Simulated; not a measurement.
# RuHf, LDA with spin-orbit coupling: a self-consistent calculation at fixed positions

Program: an electronic-structure code (development build), plane waves with its own PAW datasets. The cell matches entry 1523508 of the Crystallography Open Database, at 1.024 times its volume per atom.

## Input

Lengths are in Å, energies in eV and positions fractional. Keys for the starting density, mixing and convergence are left out.

```yaml
crystal:
  lattice:
    - [3.25105679, 0.0, 0.0]
    - [0.0, 3.25105679, 0.0]
    - [0.0, 0.0, 3.25105679]
  atoms:
    - { symbol: Ru, position: [0.5, 0.5, 0.5], spin: 2, spin_axis: [0.0, 0.0, 1.0] }
    - { symbol: Hf, position: [0.0, 0.0, 0.0] }
kpoints:
  mp_grid: { grid: [6, 6, 6], shift: [0.0, 0.0, 0.0] }
magnetization:
  noncollinear: true
  spin_orbit: true
scf:
  occupations: { method: fermi_dirac }
hamiltonian:
  pseudopotentials: { kind: paw_fr }
  xc: lda
basis:
  ecutwfc: 420
```

## Result

- Free energy: -21255.9071 eV per cell, -10627.9535 eV per atom (its zero depends on the PAW datasets)
- Energy extrapolated to zero smearing: -21255.8919 eV per cell
- Valence electrons: 42
- k-points at the start of the run: 40
- Spin: spinor wavefunctions, with every site's spin moment under 0.01 μB

Electrons near each atom are the smooth valence density's integral over a sphere (radii in Å: Ru 1.40, Hf 1.40). The spheres may overlap, only waves up to 11 Å⁻¹ are summed, and the values aren't ionic charges.

| Atom | Electrons |
|---|---|
| Ru 1 | 15.25 |
| Hf 2 | 24.15 |

Long-wave Fourier components of the smooth valence density, as its integral over the cell times exp(-iG·r), in electrons:

| h k l | d, Å | Re | Im |
|---|---|---|---|
| 0 0 1 | 3.251 | 7.92 | 0.00 |
| 0 1 0 | 3.251 | 7.92 | 0.00 |
| 1 0 0 | 3.251 | 7.92 | 0.00 |
| 0 1 1 | 2.299 | 21.1 | 0.00 |
| 0 1 -1 | 2.299 | 21.1 | 0.00 |
| 1 0 1 | 2.299 | 21.1 | 0.00 |
| 1 0 -1 | 2.299 | 21.1 | 0.00 |
| 1 1 0 | 2.299 | 21.1 | 0.00 |
| 1 -1 0 | 2.299 | 21.1 | 0.00 |
| 1 1 1 | 1.877 | 6.14 | 0.00 |
| 1 1 -1 | 1.877 | 6.14 | 0.00 |
| 1 -1 1 | 1.877 | 6.14 | 0.00 |
| 1 -1 -1 | 1.877 | 6.14 | 0.00 |
| 0 0 2 | 1.625 | 12.8 | 0.00 |

This state isn't known to be the ground state.
